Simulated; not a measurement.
# Sc2Ge2Au2, PBE: a self-consistent calculation at fixed positions

Program: an electronic-structure code (development build), plane waves with its own PAW datasets. The cell matches entry 1510169 of the Crystallography Open Database, at 0.990 times its volume per atom.

## Input

Lengths are in Å, energies in eV and positions fractional. Keys for the starting density, mixing and convergence are left out.

```yaml
crystal:
  lattice:
    - [2.14708, 3.718852, 0.0]
    - [-2.14708, 3.718852, 0.0]
    - [0.0, 0.0, 6.823491]
  atoms:
    - { symbol: Sc, position: [0.0, 0.0, 0.0012] }
    - { symbol: Sc, position: [0.0, 0.0, 0.5012] }
    - { symbol: Ge, position: [0.3333, 0.3334, 0.298] }
    - { symbol: Ge, position: [0.6666, 0.6667, 0.798] }
    - { symbol: Au, position: [0.3333, 0.3334, 0.7] }
    - { symbol: Au, position: [0.6666, 0.6667, 0.2] }
kpoints:
  mp_grid: { grid: [5, 5, 3], shift: [0.0, 0.0, 0.0] }
magnetization:
  spin_polarized: false
scf:
  occupations: { method: fermi_dirac }
  lower_state_search: "off"
hamiltonian:
  pseudopotentials: { kind: paw }
  xc: pbe
basis:
  ecutwfc: 420
```

## Result

- Free energy: -39164.5699 eV per cell, -6527.4283 eV per atom (its zero depends on the PAW datasets)
- Energy extrapolated to zero smearing: -39164.5477 eV per cell
- Valence electrons: 88
- k-points at the start of the run: 24
- Spin: not polarised

Electrons near each atom are the smooth valence density's integral over a sphere (radii in Å: Sc 1.40, Ge 1.40, Au 1.40). The spheres may overlap, only waves up to 11 Å⁻¹ are summed, and the values aren't ionic charges.

| Atom | Electrons |
|---|---|
| Sc 1 | 9.57 |
| Sc 2 | 9.57 |
| Ge 3 | 13.18 |
| Ge 4 | 13.18 |
| Au 5 | 18.13 |
| Au 6 | 18.13 |

Long-wave Fourier components of the smooth valence density, as its integral over the cell times exp(-iG·r), in electrons:

| h k l | d, Å | Re | Im |
|---|---|---|---|
| 1 1 0 | 3.719 | -9.70 | 0.00 |
| 1 0 0 | 3.719 | -9.71 | -0.01 |
| 0 1 0 | 3.719 | -9.71 | 0.01 |
| 0 0 2 | 3.412 | -24.1 | -3.67 |
| 1 1 1 | 3.265 | -3.91 | -12.0 |
| 1 1 -1 | 3.265 | 3.91 | -12.0 |
| 1 0 1 | 3.265 | 3.90 | 12.0 |
| 1 0 -1 | 3.265 | -3.91 | 12.0 |
| 0 1 1 | 3.265 | 3.91 | 12.0 |
| 0 1 -1 | 3.265 | -3.90 | 12.0 |
| 1 1 2 | 2.514 | 25.6 | 0.61 |
| 1 1 -2 | 2.514 | 25.6 | -0.61 |
| 0 1 2 | 2.514 | 25.6 | 0.60 |
| 0 1 -2 | 2.514 | 25.6 | -0.61 |

This state isn't known to be the ground state.
